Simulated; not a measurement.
# Sr2F2Cl2, PBE: a self-consistent calculation at fixed positions

Program: an electronic-structure code (development build), plane waves with its own PAW datasets. The cell is a slab in vacuum. It was generated, and needn't be a real material.

## Input

Lengths are in Å, energies in eV and positions fractional. Keys for the starting density, mixing and convergence are left out.

```yaml
crystal:
  lattice:
    - [6.917195, 0.0, 0.0]
    - [-0.056328, -4.088424, 0.0]
    - [0.0, 0.0, 19.27280797]
  atoms:
    - { symbol: Sr, position: [0.178268, 0.225126, 0.56100721] }
    - { symbol: Sr, position: [0.816664, 0.717411, 0.43899279] }
    - { symbol: F, position: [0.972011, 0.265687, 0.44391452] }
    - { symbol: F, position: [0.973995, 0.709428, 0.54666059] }
    - { symbol: Cl, position: [0.607505, 0.187096, 0.54422441] }
    - { symbol: Cl, position: [0.353491, 0.749464, 0.46699482] }
kpoints:
  mp_grid: { grid: [3, 5, 1], shift: [0.5, 0.0, 0.0] }
magnetization:
  spin_polarized: false
scf:
  occupations: { method: fermi_dirac }
hamiltonian:
  pseudopotentials: { kind: paw }
  xc: pbe
basis:
  ecutwfc: 420
efield:
  axis: 3
  dipole_correction: true
```

## Result

- Free energy: -10874.7809 eV per cell, -1812.4635 eV per atom (its zero depends on the PAW datasets)
- Energy extrapolated to zero smearing: -10874.7808 eV per cell
- Valence electrons: 48
- k-points at the start of the run: 8
- Spin: not polarised

Electrons near each atom are the smooth valence density's integral over a sphere (radii in Å: Sr 1.40, F 0.96, Cl 1.28). The spheres may overlap, only waves up to 11 Å⁻¹ are summed, and the values aren't ionic charges.

| Atom | Electrons |
|---|---|
| Sr 1 | 7.98 |
| Sr 2 | 8.10 |
| F 3 | 6.73 |
| F 4 | 6.71 |
| Cl 5 | 6.22 |
| Cl 6 | 6.23 |

Long-wave Fourier components of the smooth valence density, as its integral over the cell times exp(-iG·r), in electrons:

| h k l | d, Å | Re | Im |
|---|---|---|---|
| 0 0 1 | 19.273 | -44.8 | 0.09 |
| 0 0 2 | 9.636 | 36.0 | -0.18 |
| 1 0 0 | 6.917 | 11.4 | 1.38 |
| 1 0 1 | 6.510 | -7.44 | -2.11 |
| 1 0 -1 | 6.510 | -13.5 | -0.29 |
| 0 0 3 | 6.424 | -23.7 | 0.30 |
| 1 0 2 | 5.619 | 2.57 | 2.24 |
| 1 0 -2 | 5.619 | 13.1 | -0.84 |
| 0 0 4 | 4.818 | 10.4 | -0.46 |
| 1 0 3 | 4.707 | 2.11 | -1.74 |
| 1 0 -3 | 4.707 | -10.3 | 1.74 |
| 0 1 0 | 4.088 | -0.62 | 0.16 |
| 0 1 1 | 3.999 | 3.34 | 0.73 |
| 0 1 -1 | 3.999 | -2.19 | -1.44 |

This state isn't known to be the ground state.
